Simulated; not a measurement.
# GaTb, PBE: a self-consistent calculation at fixed positions

Program: an electronic-structure code (development build), plane waves with its own PAW datasets. The cell is a known structure type with other elements put in, then strained and with its atoms displaced. It was generated, and needn't be a real material.

## Input

Lengths are in Å, energies in eV and positions fractional. Keys for the starting density, mixing and convergence are left out.

```yaml
crystal:
  lattice:
    - [3.595707, -0.015217, 0.009207]
    - [-0.015217, 3.583481, 0.010757]
    - [0.009207, 0.010757, 3.556116]
  atoms:
    - { symbol: Ga, position: [0.940453, 0.932168, 0.950825] }
    - { symbol: Tb, position: [0.476759, 0.531697, 0.42944] }
kpoints:
  mp_grid: { grid: [5, 5, 5], shift: [0.0, 0.5, 0.0] }
magnetization:
  spin_polarized: false
scf:
  occupations: { method: fermi_dirac }
  lower_state_search: "off"
hamiltonian:
  pseudopotentials: { kind: paw }
  xc: pbe
basis:
  ecutwfc: 420
```

## Result

- Free energy: -13722.7036 eV per cell, -6861.3518 eV per atom (its zero depends on the PAW datasets)
- Energy extrapolated to zero smearing: -13722.3303 eV per cell
- Valence electrons: 32
- k-points at the start of the run: 63
- Spin: not polarised

Electrons near each atom are the smooth valence density's integral over a sphere (radii in Å: Ga 1.40, Tb 1.40). The spheres may overlap, only waves up to 11 Å⁻¹ are summed, and the values aren't ionic charges.

| Atom | Electrons |
|---|---|
| Ga 1 | 12.03 |
| Tb 2 | 16.92 |

Long-wave Fourier components of the smooth valence density, as its integral over the cell times exp(-iG·r), in electrons:

| h k l | d, Å | Re | Im |
|---|---|---|---|
| 1 0 0 | 3.596 | -3.74 | 1.76 |
| 0 1 0 | 3.583 | -3.80 | 6.78 |
| 0 0 1 | 3.556 | -2.34 | -2.60 |
| 1 -1 0 | 2.549 | 17.7 | 3.00 |
| 1 0 1 | 2.535 | 14.7 | 10.8 |
| 0 1 1 | 2.532 | 15.8 | 7.93 |
| 1 1 0 | 2.527 | 15.7 | 5.33 |
| 1 0 -1 | 2.522 | 17.7 | -2.39 |
| 0 1 -1 | 2.517 | 16.1 | -5.03 |
| 1 -1 -1 | 2.072 | -1.54 | -1.69 |
| 1 -1 1 | 2.071 | 1.06 | -4.01 |
| 1 1 1 | 2.068 | -4.42 | 3.20 |
| 1 1 -1 | 2.052 | -0.96 | 7.16 |
| 2 0 0 | 1.798 | 11.0 | 6.21 |

This state isn't known to be the ground state.
